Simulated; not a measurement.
# La2Fe2As2O2, r2SCAN: a self-consistent calculation at fixed positions

Program: an electronic-structure code (development build), plane waves with its own PAW datasets. The cell matches entry 4107570 of the Crystallography Open Database, at 0.994 times its volume per atom.

## Input

Lengths are in Å, energies in eV and positions fractional. Keys for the starting density, mixing and convergence are left out.

```yaml
crystal:
  lattice:
    - [4.026528, 0.0, 0.0]
    - [0.0, 4.026528, 0.0]
    - [0.0, 0.0, 8.721835]
  atoms:
    - { symbol: La, position: [0.25, 0.25, 0.14154] }
    - { symbol: La, position: [0.75, 0.75, 0.85846] }
    - { symbol: Fe, position: [0.75, 0.25, 0.5] }
    - { symbol: Fe, position: [0.25, 0.75, 0.5] }
    - { symbol: As, position: [0.25, 0.25, 0.6512] }
    - { symbol: As, position: [0.75, 0.75, 0.3488] }
    - { symbol: O, position: [0.75, 0.25, 0.0] }
    - { symbol: O, position: [0.25, 0.75, 0.0] }
kpoints:
  mp_grid: { grid: [5, 5, 2], shift: [0.0, 0.0, 0.5] }
magnetization:
  spin_polarized: false
scf:
  occupations: { method: fermi_dirac, width: 0.0211 }
  lower_state_search: "off"
hamiltonian:
  pseudopotentials: { kind: paw }
  xc: r2scan
basis:
  ecutwfc: 500
```

## Result

- Free energy: -32376.6775 eV per cell, -4047.0847 eV per atom (its zero depends on the PAW datasets)
- Energy extrapolated to zero smearing: -32376.6741 eV per cell
- Valence electrons: 96
- k-points at the start of the run: 6
- Spin: not polarised

Electrons near each atom are the smooth valence density's integral over a sphere (radii in Å: La 1.40, Fe 1.40, As 1.40, O 0.95). The spheres may overlap, only waves up to 11 Å⁻¹ are summed, and the values aren't ionic charges.

| Atom | Electrons |
|---|---|
| La 1 | 8.28 |
| La 2 | 8.28 |
| Fe 3 | 15.78 |
| Fe 4 | 15.78 |
| As 5 | 14.34 |
| As 6 | 14.34 |
| O 7 | 5.76 |
| O 8 | 5.76 |

Long-wave Fourier components of the smooth valence density, as its integral over the cell times exp(-iG·r), in electrons:

| h k l | d, Å | Re | Im |
|---|---|---|---|
| 0 0 1 | 8.722 | -23.4 | 0.00 |
| 0 0 2 | 4.361 | 27.2 | 0.00 |
| 0 1 1 | 3.656 | 10.1 | 0.00 |
| 0 1 -1 | 3.656 | -10.1 | 0.00 |
| 1 0 1 | 3.656 | 10.1 | 0.00 |
| 1 0 -1 | 3.656 | -10.1 | 0.00 |
| 0 1 2 | 2.958 | -26.6 | 0.00 |
| 0 1 -2 | 2.958 | 26.6 | 0.00 |
| 1 0 2 | 2.958 | -26.6 | 0.00 |
| 1 0 -2 | 2.958 | 26.6 | 0.00 |
| 0 0 3 | 2.907 | -1.34 | 0.00 |
| 1 1 0 | 2.847 | 4.25 | 0.00 |
| 1 -1 0 | 2.847 | -4.25 | 0.00 |
| 1 1 1 | 2.707 | -6.30 | 0.00 |

This state isn't known to be the ground state.
